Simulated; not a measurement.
# PbO6Li8, r2SCAN: a self-consistent calculation at fixed positions

Program: an electronic-structure code (development build), plane waves with its own PAW datasets. The cell is a crystal's, with a point defect. It was generated, and needn't be a real material. It carries a charge of -2 e.

## Input

Lengths are in Å, energies in eV and positions fractional. Keys for the starting density, mixing and convergence are left out.

```yaml
crystal:
  lattice:
    - [5.703387, -0.010011, -0.002413]
    - [-2.860363, 4.975392, 0.020926]
    - [0.003512, -3.292185, 5.386363]
  atoms:
    - { symbol: Pb, position: [0.999209, 0.048849, 0.983901] }
    - { symbol: O, position: [0.402064, 0.115208, 0.252705] }
    - { symbol: O, position: [0.163011, 0.538016, 0.250026] }
    - { symbol: O, position: [0.733766, 0.87706, 0.2707] }
    - { symbol: O, position: [0.623351, 0.88508, 0.758085] }
    - { symbol: Li, position: [0.940595, 0.535877, 0.731711] }
    - { symbol: O, position: [0.23632, 0.172425, 0.733411] }
    - { symbol: Li, position: [0.32794, 0.714817, 0.019052] }
    - { symbol: Li, position: [0.646941, 0.255397, 0.932197] }
    - { symbol: Li, position: [0.490888, 0.644673, 0.393639] }
    - { symbol: Li, position: [0.809328, 0.289077, 0.335341] }
    - { symbol: Li, position: [0.102564, 0.835187, 0.327636] }
    - { symbol: Li, position: [0.495913, 0.358051, 0.612052] }
    - { symbol: O, position: [0.248277, 0.747829, 0.626734] }
    - { symbol: Li, position: [0.870635, 0.116864, 0.62862] }
kpoints:
  mp_grid: { grid: [4, 4, 4], shift: [0.5, 0.0, 0.5] }
magnetization:
  spin_polarized: true
scf:
  occupations: { method: fermi_dirac }
hamiltonian:
  pseudopotentials: { kind: paw }
  xc: r2scan
total_charge: -2
basis:
  ecutwfc: 500
```

## Result

- Free energy: -16960.5663 eV per cell, -1130.7044 eV per atom (its zero depends on the PAW datasets)
- Energy extrapolated to zero smearing: -16960.5550 eV per cell
- Valence electrons: 76
- k-points at the start of the run: 32
- Spin: collinear
- Total spin moment of the cell: about 2.0 μB

Electrons near each atom are the smooth valence density's integral over a sphere (radii in Å: Pb 1.40, O 0.95, Li 1.40). The spheres may overlap, only waves up to 11 Å⁻¹ are summed, and the values aren't ionic charges. The spin moments are the program's own, from other spheres that don't overlap.

| Atom | Electrons | Spin moment, μB |
|---|---|---|
| Pb 1 | 12.41 | 0.03 |
| O 2 | 5.70 | 0.05 |
| O 3 | 5.76 | 0.10 |
| O 4 | 5.69 | 0.04 |
| O 5 | 5.77 | 0.23 |
| Li 6 | 3.54 | 0.08 |
| O 7 | 5.72 | 0.06 |
| Li 8 | 3.26 | 0.00 |
| Li 9 | 3.29 | 0.03 |
| Li 10 | 4.37 | 0.00 |
| Li 11 | 3.55 | 0.01 |
| Li 12 | 3.91 | 0.00 |
| Li 13 | 3.86 | 0.02 |
| O 14 | 5.57 | 0.49 |
| Li 15 | 3.98 | 0.03 |

Long-wave Fourier components of the smooth valence density, as the integral over the cell of the density times exp(-iG·r), in electrons:

| h k l | d, Å | Re | Im |
|---|---|---|---|
| 0 0 1 | 5.399 | 2.54 | 0.21 |
| 1 -1 0 | 4.744 | 2.37 | 8.57 |
| 0 1 -1 | 4.741 | 6.55 | -8.47 |
| 1 0 0 | 4.729 | 4.26 | -6.60 |
| 0 1 0 | 4.251 | 15.4 | 1.31 |
| 1 -1 1 | 4.218 | 8.44 | 5.74 |
| 1 0 -1 | 4.211 | 7.75 | 1.70 |
| 1 -1 -1 | 3.143 | 6.28 | -1.02 |
| 1 0 1 | 3.137 | 7.08 | 2.09 |
| 0 1 -2 | 3.127 | -1.23 | -4.19 |
| 1 -2 1 | 2.869 | -13.6 | -0.94 |
| 1 1 -1 | 2.861 | -4.27 | -3.78 |
| 2 -1 0 | 2.852 | -5.08 | 6.65 |
| 0 1 1 | 2.724 | 8.69 | -1.21 |

This state isn't known to be the ground state.
